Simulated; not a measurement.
# In3Lu3S3, LDA with spin-orbit coupling: a self-consistent calculation at fixed positions

Program: an electronic-structure code (development build), plane waves with its own PAW datasets. The cell is a known structure type with other elements put in, at an estimated volume. It was generated, and needn't be a real material.

## Input

Lengths are in Å, energies in eV and positions fractional. Keys for the starting density, mixing and convergence are left out.

```yaml
crystal:
  lattice:
    - [3.807662, 6.595061, 0.0]
    - [-3.807662, 6.595061, 0.0]
    - [0.0, 0.0, 3.972946]
  atoms:
    - { symbol: In, position: [0.2487, 0.7513, 0.5] }
    - { symbol: In, position: [0.7513, 0.0, 0.5] }
    - { symbol: In, position: [0.0, 0.2487, 0.5] }
    - { symbol: Lu, position: [0.5868, 0.4132, 0.0] }
    - { symbol: Lu, position: [0.4132, 0.0, 0.0] }
    - { symbol: Lu, position: [0.0, 0.5868, 0.0] }
    - { symbol: S, position: [0.3333, 0.3334, 0.5] }
    - { symbol: S, position: [0.6667, 0.6666, 0.5] }
    - { symbol: S, position: [0.0, 0.0, 0.0] }
kpoints:
  mp_grid: { grid: [3, 3, 5], shift: [0.0, 0.0, 0.0] }
magnetization:
  noncollinear: true
  spin_orbit: true
scf:
  occupations: { method: fermi_dirac }
hamiltonian:
  pseudopotentials: { kind: paw_fr }
  xc: lda
basis:
  ecutwfc: 420
```

## Result

- Free energy: -62518.9721 eV per cell, -6946.5525 eV per atom (its zero depends on the PAW datasets)
- Energy extrapolated to zero smearing: -62518.8871 eV per cell
- Valence electrons: 132
- k-points at the start of the run: 12
- Spin: spinor wavefunctions, with every site's spin moment under 0.01 μB

Electrons near each atom are the smooth valence density's integral over a sphere (radii in Å: In 1.40, Lu 1.40, S 1.32). The spheres may overlap, only waves up to 11 Å⁻¹ are summed, and the values aren't ionic charges.

| Atom | Electrons |
|---|---|
| In 1 | 11.55 |
| In 2 | 11.55 |
| In 3 | 11.55 |
| Lu 4 | 22.75 |
| Lu 5 | 22.75 |
| Lu 6 | 22.75 |
| S 7 | 5.25 |
| S 8 | 5.25 |
| S 9 | 5.32 |

Long-wave Fourier components of the smooth valence density, as its integral over the cell times exp(-iG·r), in electrons:

| h k l | d, Å | Re | Im |
|---|---|---|---|
| 0 1 0 | 6.595 | -4.50 | 0.00 |
| 1 1 0 | 6.595 | -4.50 | 0.00 |
| 1 0 0 | 6.595 | -4.50 | 0.00 |
| 0 0 1 | 3.973 | 27.3 | 0.00 |
| 1 2 0 | 3.808 | -22.4 | -19.1 |
| 1 -1 0 | 3.808 | -22.4 | -19.1 |
| 2 1 0 | 3.808 | -22.4 | 19.1 |
| 0 1 1 | 3.403 | -15.1 | 0.00 |
| 0 1 -1 | 3.403 | -15.1 | 0.00 |
| 1 0 1 | 3.403 | -15.1 | 0.00 |
| 1 0 -1 | 3.403 | -15.1 | 0.00 |
| 1 1 1 | 3.403 | -15.1 | 0.00 |
| 1 1 -1 | 3.403 | -15.1 | 0.00 |
| 0 2 0 | 3.297 | 26.5 | 0.00 |

This state isn't known to be the ground state.
